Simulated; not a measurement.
# F6SCu, r2SCAN: a self-consistent calculation at fixed positions

Program: an electronic-structure code (development build), plane waves with its own PAW datasets. The cell is a known structure type with other elements put in, at an estimated volume. It was generated, and needn't be a real material.

## Input

Lengths are in Å, energies in eV and positions fractional. Keys for the starting density, mixing and convergence are left out.

```yaml
crystal:
  lattice:
    - [2.990078, 1.49749, 4.24463]
    - [-2.251281, 4.549133, 0.0]
    - [-2.481353, 1.49749, 4.24463]
  atoms:
    - { symbol: F, position: [0.748, 0.247, 0.123] }
    - { symbol: F, position: [0.252, 0.753, 0.877] }
    - { symbol: F, position: [0.737, 0.61, 0.529] }
    - { symbol: F, position: [0.263, 0.39, 0.471] }
    - { symbol: S, position: [0.5, 0.5, 0.0] }
    - { symbol: Cu, position: [0.0, 0.0, 0.0] }
    - { symbol: F, position: [0.25, 0.133, 0.114] }
    - { symbol: F, position: [0.75, 0.867, 0.886] }
kpoints:
  mp_grid: { grid: [4, 4, 5], shift: [0.0, 0.0, 0.0] }
magnetization:
  spin_polarized: false
scf:
  occupations: { method: fermi_dirac }
  lower_state_search: "off"
hamiltonian:
  pseudopotentials: { kind: paw }
  xc: r2scan
basis:
  ecutwfc: 500
```

## Result

- Free energy: -12389.2020 eV per cell, -1548.6502 eV per atom (its zero depends on the PAW datasets)
- Energy extrapolated to zero smearing: -12389.1501 eV per cell
- Valence electrons: 67
- k-points at the start of the run: 42
- Spin: not polarised

Electrons near each atom are the smooth valence density's integral over a sphere (radii in Å: F 0.96, S 1.32, Cu 1.40). The spheres may overlap, only waves up to 11 Å⁻¹ are summed, and the values aren't ionic charges.

| Atom | Electrons |
|---|---|
| F 1 | 6.67 |
| F 2 | 6.67 |
| F 3 | 6.66 |
| F 4 | 6.66 |
| S 5 | 5.17 |
| Cu 6 | 18.76 |
| F 7 | 6.67 |
| F 8 | 6.67 |

Long-wave Fourier components of the smooth valence density, as its integral over the cell times exp(-iG·r), in electrons:

| h k l | d, Å | Re | Im |
|---|---|---|---|
| 1 0 0 | 4.603 | 11.6 | 0.00 |
| 0 1 0 | 4.290 | 11.7 | 0.00 |
| 1 0 1 | 4.245 | 11.9 | 0.00 |
| 0 1 1 | 4.187 | 12.5 | 0.00 |
| 0 0 1 | 3.852 | 24.5 | 0.00 |
| 1 1 1 | 3.694 | 23.7 | 0.00 |
| 1 -1 0 | 3.691 | 23.6 | 0.00 |
| 1 1 0 | 2.777 | 12.4 | 0.00 |
| 1 -1 -1 | 2.720 | 9.98 | 0.00 |
| 2 0 1 | 2.692 | 10.4 | 0.00 |
| 1 -1 1 | 2.614 | 3.69 | 0.00 |
| 1 1 2 | 2.567 | -0.20 | 0.00 |
| 0 2 1 | 2.537 | 0.42 | 0.00 |
| 1 0 -1 | 2.400 | 13.5 | 0.00 |

This state isn't known to be the ground state.
